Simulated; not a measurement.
# F16O, r2SCAN: a self-consistent calculation at fixed positions

Program: an electronic-structure code (development build), plane waves with its own PAW datasets. The cell is a crystal's, with a point defect. It was generated, and needn't be a real material.

## Input

Lengths are in Å, energies in eV and positions fractional. Keys for the starting density, mixing and convergence are left out.

```yaml
crystal:
  lattice:
    - [6.658936, -0.158669, -6.878175]
    - [0.00777, 6.7583, 0.166439]
    - [6.595252, 0.174208, 6.814491]
  atoms:
    - { symbol: F, position: [0.024282, 0.018689, 0.025114] }
    - { symbol: F, position: [0.492341, 0.97127, 0.50027] }
    - { symbol: F, position: [0.983217, 0.491038, 0.517933] }
    - { symbol: F, position: [0.495589, 0.506159, 0.979269] }
    - { symbol: F, position: [0.14339, 0.465055, 0.127837] }
    - { symbol: F, position: [0.628428, 0.489917, 0.633516] }
    - { symbol: F, position: [0.265424, 0.757902, 0.762766] }
    - { symbol: F, position: [0.724552, 0.708698, 0.247504] }
    - { symbol: F, position: [0.366128, 0.447402, 0.395027] }
    - { symbol: F, position: [0.873117, 0.458979, 0.870236] }
    - { symbol: F, position: [0.261336, 0.250988, 0.742233] }
    - { symbol: F, position: [0.738542, 0.233458, 0.247326] }
    - { symbol: F, position: [0.398763, 0.97956, 0.118983] }
    - { symbol: F, position: [0.879648, 0.974698, 0.608006] }
    - { symbol: F, position: [0.1299, 0.005604, 0.381301] }
    - { symbol: F, position: [0.63133, 0.020461, 0.873918] }
    - { symbol: O, position: [0.991379, 0.208829, 0.235234] }
kpoints:
  mp_grid: { grid: [2, 3, 2], shift: [0.0, 0.0, 0.0] }
magnetization:
  spin_polarized: false
scf:
  occupations: { method: fermi_dirac }
  lower_state_search: "off"
hamiltonian:
  pseudopotentials: { kind: paw }
  xc: r2scan
basis:
  ecutwfc: 500
```

## Result

- Free energy: -13442.8925 eV per cell, -790.7584 eV per atom (its zero depends on the PAW datasets)
- Energy extrapolated to zero smearing: -13441.1835 eV per cell
- Valence electrons: 118
- k-points at the start of the run: 8
- Spin: not polarised

Electrons near each atom are the smooth valence density's integral over a sphere (radii in Å: F 0.96, O 0.95). The spheres may overlap, only waves up to 11 Å⁻¹ are summed, and the values aren't ionic charges.

| Atom | Electrons |
|---|---|
| F 1 | 6.27 |
| F 2 | 6.26 |
| F 3 | 6.26 |
| F 4 | 6.26 |
| F 5 | 6.27 |
| F 6 | 6.25 |
| F 7 | 6.26 |
| F 8 | 6.26 |
| F 9 | 6.26 |
| F 10 | 6.26 |
| F 11 | 6.26 |
| F 12 | 6.27 |
| F 13 | 6.26 |
| F 14 | 6.26 |
| F 15 | 6.27 |
| F 16 | 6.26 |
| O 17 | 4.84 |

Long-wave Fourier components of the smooth valence density, as its integral over the cell times exp(-iG·r), in electrons:

| h k l | d, Å | Re | Im |
|---|---|---|---|
| 1 0 0 | 9.565 | 2.09 | -0.53 |
| 0 0 1 | 9.474 | -0.20 | -4.25 |
| 1 0 -1 | 6.840 | -1.49 | 5.42 |
| 0 1 0 | 6.752 | 1.07 | -10.0 |
| 1 0 1 | 6.627 | -0.80 | -6.66 |
| 1 -1 0 | 5.602 | 1.87 | 6.10 |
| 0 1 1 | 5.594 | -5.59 | -5.58 |
| 1 1 0 | 5.434 | 0.85 | -10.0 |
| 0 1 -1 | 5.408 | 5.76 | 2.11 |
| 1 -1 -1 | 4.927 | -9.42 | 7.40 |
| 2 0 0 | 4.782 | 3.83 | 0.02 |
| 0 0 2 | 4.737 | -2.95 | -2.72 |
| 1 1 1 | 4.736 | -2.28 | -2.19 |
| 1 -1 1 | 4.723 | 2.99 | 0.09 |

This state isn't known to be the ground state.
